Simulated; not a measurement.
# Hg2Yb2, PBE: a self-consistent calculation at fixed positions

Program: an electronic-structure code (development build), plane waves with its own PAW datasets. The cell is strained, with displaced atoms. It was generated, and needn't be a real material.

## Input

Lengths are in Å, energies in eV and positions fractional. Keys for the starting density, mixing and convergence are left out.

```yaml
crystal:
  lattice:
    - [7.413277, -0.036585, -0.125776]
    - [-0.018292, 3.571211, 0.023441]
    - [-0.062888, 0.023441, 3.775018]
  atoms:
    - { symbol: Hg, position: [0.988961, 0.987228, 0.008969] }
    - { symbol: Hg, position: [0.501606, 0.019751, 0.964422] }
    - { symbol: Yb, position: [0.256949, 0.512528, 0.512207] }
    - { symbol: Yb, position: [0.75406, 0.518616, 0.543659] }
kpoints:
  mp_grid: { grid: [3, 5, 5], shift: [0.0, 0.0, 0.0] }
magnetization:
  spin_polarized: false
scf:
  occupations: { method: fermi_dirac, width: 0.0844 }
  lower_state_search: "off"
hamiltonian:
  pseudopotentials: { kind: paw }
  xc: pbe
basis:
  ecutwfc: 420
```

## Result

- Free energy: -55219.0397 eV per cell, -13804.7599 eV per atom (its zero depends on the PAW datasets)
- Energy extrapolated to zero smearing: -55218.9670 eV per cell
- Valence electrons: 88
- k-points at the start of the run: 38
- Spin: not polarised

Electrons near each atom are the smooth valence density's integral over a sphere (radii in Å: Hg 1.40, Yb 1.40). The spheres may overlap, only waves up to 11 Å⁻¹ are summed, and the values aren't ionic charges.

| Atom | Electrons |
|---|---|
| Hg 1 | 18.68 |
| Hg 2 | 18.69 |
| Yb 3 | 22.03 |
| Yb 4 | 22.06 |

Long-wave Fourier components of the smooth valence density, as the integral over the cell of the density times exp(-iG·r), in electrons:

| h k l | d, Å | Re | Im |
|---|---|---|---|
| 1 0 0 | 7.410 | -0.45 | 1.48 |
| 0 0 1 | 3.773 | -7.15 | 8.88 |
| 2 0 0 | 3.705 | -7.56 | 4.27 |
| 0 1 0 | 3.571 | -7.54 | 2.91 |
| 1 0 -1 | 3.409 | 4.03 | 5.46 |
| 1 0 1 | 3.318 | -2.74 | -2.06 |
| 1 -1 0 | 3.229 | 1.05 | -1.61 |
| 1 1 0 | 3.205 | -0.37 | 3.78 |
| 2 0 -1 | 2.689 | 52.3 | 2.69 |
| 0 1 1 | 2.610 | 50.5 | -6.70 |
| 2 0 1 | 2.600 | 50.5 | -4.13 |
| 2 -1 0 | 2.584 | 51.3 | 2.61 |
| 0 1 -1 | 2.578 | 50.4 | 0.09 |
| 2 1 0 | 2.559 | 50.2 | -4.13 |

This state isn't known to be the ground state.
